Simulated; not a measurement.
# Yb4S8Cu4, r2SCAN: a self-consistent calculation at fixed positions

Program: an electronic-structure code (development build), plane waves with its own PAW datasets. The cell is a slab in vacuum. It was generated, and needn't be a real material.

## Input

Lengths are in Å, energies in eV and positions fractional. Keys for the starting density, mixing and convergence are left out.

```yaml
crystal:
  lattice:
    - [6.839158, 0.0, 0.0]
    - [-0.967876, 6.481135, 0.0]
    - [0.0, 0.0, 17.931124]
  atoms:
    - { symbol: Yb, position: [0.179491, 0.754679, 0.096706] }
    - { symbol: Yb, position: [0.304711, 0.250335, 0.301419] }
    - { symbol: Yb, position: [0.778167, 0.203843, 0.045034] }
    - { symbol: Yb, position: [0.76127, 0.860667, 0.266804] }
    - { symbol: S, position: [0.731287, 0.438397, 0.315787] }
    - { symbol: S, position: [0.744191, 0.606335, 0.12412] }
    - { symbol: S, position: [0.245459, 0.561613, 0.231789] }
    - { symbol: S, position: [0.201343, 0.425231, 0.037325] }
    - { symbol: Cu, position: [0.474078, 0.413473, 0.157896] }
    - { symbol: Cu, position: [0.05374, 0.582733, 0.342103] }
    - { symbol: Cu, position: [0.608447, 0.607109, 0.006518] }
    - { symbol: Cu, position: [0.953986, 0.465629, 0.223016] }
    - { symbol: S, position: [0.483932, 0.095561, 0.159323] }
    - { symbol: S, position: [0.031879, 0.924552, 0.354409] }
    - { symbol: S, position: [0.533006, 0.933488, 0.385325] }
    - { symbol: S, position: [0.016746, 0.160834, 0.181859] }
kpoints:
  mp_grid: { grid: [3, 3, 1], shift: [0.5, 0.0, 0.0] }
magnetization:
  spin_polarized: false
scf:
  occupations: { method: methfessel_paxton, width: 0.0392 }
  lower_state_search: standard
hamiltonian:
  pseudopotentials: { kind: paw }
  xc: r2scan
basis:
  ecutwfc: 500
```

## Result

- Free energy: -89004.1668 eV per cell, -5562.7604 eV per atom (its zero depends on the PAW datasets)
- Energy extrapolated to zero smearing: -89004.1657 eV per cell
- Valence electrons: 220
- k-points at the start of the run: 5
- Spin: not polarised

Electrons near each atom are the smooth valence density's integral over a sphere (radii in Å: Yb 1.40, S 1.32, Cu 1.40). The spheres may overlap, only waves up to 11 Å⁻¹ are summed, and the values aren't ionic charges.

| Atom | Electrons |
|---|---|
| Yb 1 | 22.02 |
| Yb 2 | 22.00 |
| Yb 3 | 21.91 |
| Yb 4 | 22.03 |
| S 5 | 5.32 |
| S 6 | 5.44 |
| S 7 | 5.74 |
| S 8 | 5.28 |
| Cu 9 | 18.92 |
| Cu 10 | 18.59 |
| Cu 11 | 18.17 |
| Cu 12 | 19.24 |
| S 13 | 5.42 |
| S 14 | 5.38 |
| S 15 | 5.03 |
| S 16 | 5.34 |

Long-wave Fourier components of the smooth valence density, as its integral over the cell times exp(-iG·r), in electrons:

| h k l | d, Å | Re | Im |
|---|---|---|---|
| 0 0 1 | 17.931 | 59.7 | -153 |
| 0 0 2 | 8.966 | -37.7 | -26.3 |
| 1 0 0 | 6.764 | 10.7 | 9.57 |
| 0 1 0 | 6.481 | -43.1 | 0.85 |
| 1 0 1 | 6.329 | -18.2 | 0.13 |
| 1 0 -1 | 6.329 | -10.7 | 34.6 |
| 0 1 1 | 6.095 | -23.1 | 25.4 |
| 0 1 -1 | 6.095 | -18.3 | -29.2 |
| 0 0 3 | 5.977 | 42.5 | -2.87 |
| 1 0 2 | 5.400 | -16.5 | 25.6 |
| 1 0 -2 | 5.400 | -23.0 | 2.18 |
| 0 1 2 | 5.253 | 1.43 | 18.6 |
| 0 1 -2 | 5.253 | 10.4 | -4.91 |
| 1 -1 0 | 5.069 | -1.65 | -4.53 |

This state isn't known to be the ground state.
